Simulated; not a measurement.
# Rh4Ti4As4, a composed functional: a self-consistent calculation at fixed positions

Program: an electronic-structure code (development build), plane waves with its own PAW datasets. The cell matches entry 1008991 of the Crystallography Open Database, at 1.018 times its volume per atom.

## Input

Lengths are in Å, energies in eV and positions fractional. Keys for the starting density, mixing and convergence are left out.

```yaml
crystal:
  lattice:
    - [6.371261, 0.0, 0.0]
    - [0.0, 3.838448, 0.0]
    - [0.0, 0.0, 7.431461]
  atoms:
    - { symbol: Rh, position: [0.855, 0.25, 0.064] }
    - { symbol: Rh, position: [0.645, 0.75, 0.564] }
    - { symbol: Rh, position: [0.355, 0.25, 0.436] }
    - { symbol: Rh, position: [0.145, 0.75, 0.936] }
    - { symbol: Ti, position: [0.972, 0.25, 0.684] }
    - { symbol: Ti, position: [0.528, 0.75, 0.184] }
    - { symbol: Ti, position: [0.472, 0.25, 0.816] }
    - { symbol: Ti, position: [0.028, 0.75, 0.316] }
    - { symbol: As, position: [0.243, 0.25, 0.122] }
    - { symbol: As, position: [0.257, 0.75, 0.622] }
    - { symbol: As, position: [0.743, 0.25, 0.378] }
    - { symbol: As, position: [0.757, 0.75, 0.878] }
kpoints:
  mp_grid: { grid: [3, 5, 3], shift: [0.5, 0.5, 0.0] }
magnetization:
  spin_polarized: false
scf:
  occupations: { method: fermi_dirac, width: 0.0174 }
  lower_state_search: "off"
hamiltonian:
  pseudopotentials: { kind: paw }
  xc:
    exchange: { pbe: { weight: 1.0, kappa: 0.774, mu: 0.2514 } }
    correlation: pbesol
basis:
  ecutwfc: 420
```

## Result

- Free energy: -55301.5824 eV per cell, -4608.4652 eV per atom (its zero depends on the PAW datasets)
- Energy extrapolated to zero smearing: -55301.5823 eV per cell
- Valence electrons: 176
- k-points at the start of the run: 12
- Spin: not polarised

Electrons near each atom are the smooth valence density's integral over a sphere (radii in Å: Rh 1.40, Ti 1.40, As 1.40). The spheres may overlap, only waves up to 11 Å⁻¹ are summed, and the values aren't ionic charges.

| Atom | Electrons |
|---|---|
| Rh 1 | 16.60 |
| Rh 2 | 16.60 |
| Rh 3 | 16.60 |
| Rh 4 | 16.60 |
| Ti 5 | 10.88 |
| Ti 6 | 10.88 |
| Ti 7 | 10.88 |
| Ti 8 | 10.88 |
| As 9 | 14.64 |
| As 10 | 14.64 |
| As 11 | 14.64 |
| As 12 | 14.64 |

Long-wave Fourier components of the smooth valence density, as its integral over the cell times exp(-iG·r), in electrons:

| h k l | d, Å | Re | Im |
|---|---|---|---|
| 1 0 1 | 4.837 | 18.0 | 0.00 |
| 1 0 -1 | 4.837 | 18.0 | 0.00 |
| 0 0 2 | 3.716 | 13.6 | 0.00 |
| 0 1 1 | 3.410 | -19.4 | 0.00 |
| 0 1 -1 | 3.410 | 19.4 | 0.00 |
| 1 0 2 | 3.210 | -12.1 | 0.00 |
| 1 0 -2 | 3.210 | 12.1 | 0.00 |
| 2 0 0 | 3.186 | -24.2 | 0.00 |
| 1 1 1 | 3.007 | 0.28 | 0.00 |
| 1 1 -1 | 3.007 | 0.28 | 0.00 |
| 1 -1 1 | 3.007 | -0.28 | 0.00 |
| 1 -1 -1 | 3.007 | -0.28 | 0.00 |
| 2 0 1 | 2.928 | 4.58 | 0.00 |
| 2 0 -1 | 2.928 | -4.58 | 0.00 |

This state isn't known to be the ground state.
